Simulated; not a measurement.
# Ag2FeSnSe4, r2SCAN: a self-consistent calculation at fixed positions

Program: an electronic-structure code (development build), plane waves with its own PAW datasets. The cell is a known structure type with other elements put in, then strained and with its atoms displaced. It was generated, and needn't be a real material.

## Input

Lengths are in Å, energies in eV and positions fractional. Keys for the starting density, mixing and convergence are left out.

```yaml
crystal:
  lattice:
    - [-0.148809, 5.929053, 0.068038]
    - [5.815992, -0.148809, 0.127534]
    - [2.708082, 2.823164, -5.678236]
  atoms:
    - { symbol: Ag, position: [0.773409, 0.258613, 0.486347] }
    - { symbol: Ag, position: [0.281608, 0.766434, 0.4733] }
    - { symbol: Fe, position: [0.000765, 0.003415, 0.993496] }
    - { symbol: Sn, position: [0.517117, 0.528636, 0.982098] }
    - { symbol: Se, position: [0.600323, 0.617357, 0.258017] }
    - { symbol: Se, position: [0.361358, 0.884666, 0.758513] }
    - { symbol: Se, position: [0.09904, 0.132133, 0.261577] }
    - { symbol: Se, position: [0.887831, 0.403032, 0.718923] }
kpoints:
  mp_grid: { grid: [4, 4, 3], shift: [0.0, 0.5, 0.0] }
magnetization:
  spin_polarized: false
scf:
  occupations: { method: gaussian, width: 0.0237 }
  lower_state_search: "off"
hamiltonian:
  pseudopotentials: { kind: paw }
  xc: r2scan
basis:
  ecutwfc: 500
```

## Result

- Free energy: -47643.2968 eV per cell, -5955.4121 eV per atom (its zero depends on the PAW datasets)
- Energy extrapolated to zero smearing: -47643.2968 eV per cell
- Valence electrons: 132
- k-points at the start of the run: 24
- Spin: not polarised

Electrons near each atom are the smooth valence density's integral over a sphere (radii in Å: Ag 1.40, Fe 1.40, Sn 1.40, Se 1.40). The spheres may overlap, only waves up to 11 Å⁻¹ are summed, and the values aren't ionic charges.

| Atom | Electrons |
|---|---|
| Ag 1 | 18.35 |
| Ag 2 | 18.27 |
| Fe 3 | 15.22 |
| Sn 4 | 12.32 |
| Se 5 | 15.32 |
| Se 6 | 15.17 |
| Se 7 | 15.19 |
| Se 8 | 15.20 |

Long-wave Fourier components of the smooth valence density, as its integral over the cell times exp(-iG·r), in electrons:

| h k l | d, Å | Re | Im |
|---|---|---|---|
| 0 0 1 | 5.771 | -11.1 | -2.63 |
| 1 0 0 | 5.323 | 3.78 | -0.29 |
| 0 1 0 | 5.282 | 1.89 | 2.03 |
| 1 0 1 | 5.217 | 1.41 | -0.34 |
| 0 1 1 | 5.096 | 3.74 | 3.43 |
| 1 -1 0 | 4.257 | -7.30 | 4.69 |
| 1 1 1 | 4.043 | -6.81 | -1.50 |
| 1 -1 1 | 3.450 | 55.3 | -43.5 |
| 1 -1 -1 | 3.401 | 41.5 | 39.4 |
| 1 1 0 | 3.389 | 48.2 | -55.8 |
| 0 1 -1 | 3.275 | 5.92 | 3.97 |
| 1 0 -1 | 3.263 | 1.37 | -2.09 |
| 1 1 2 | 3.239 | 45.6 | 45.6 |
| 1 0 2 | 3.190 | 8.10 | -2.01 |

This state isn't known to be the ground state.
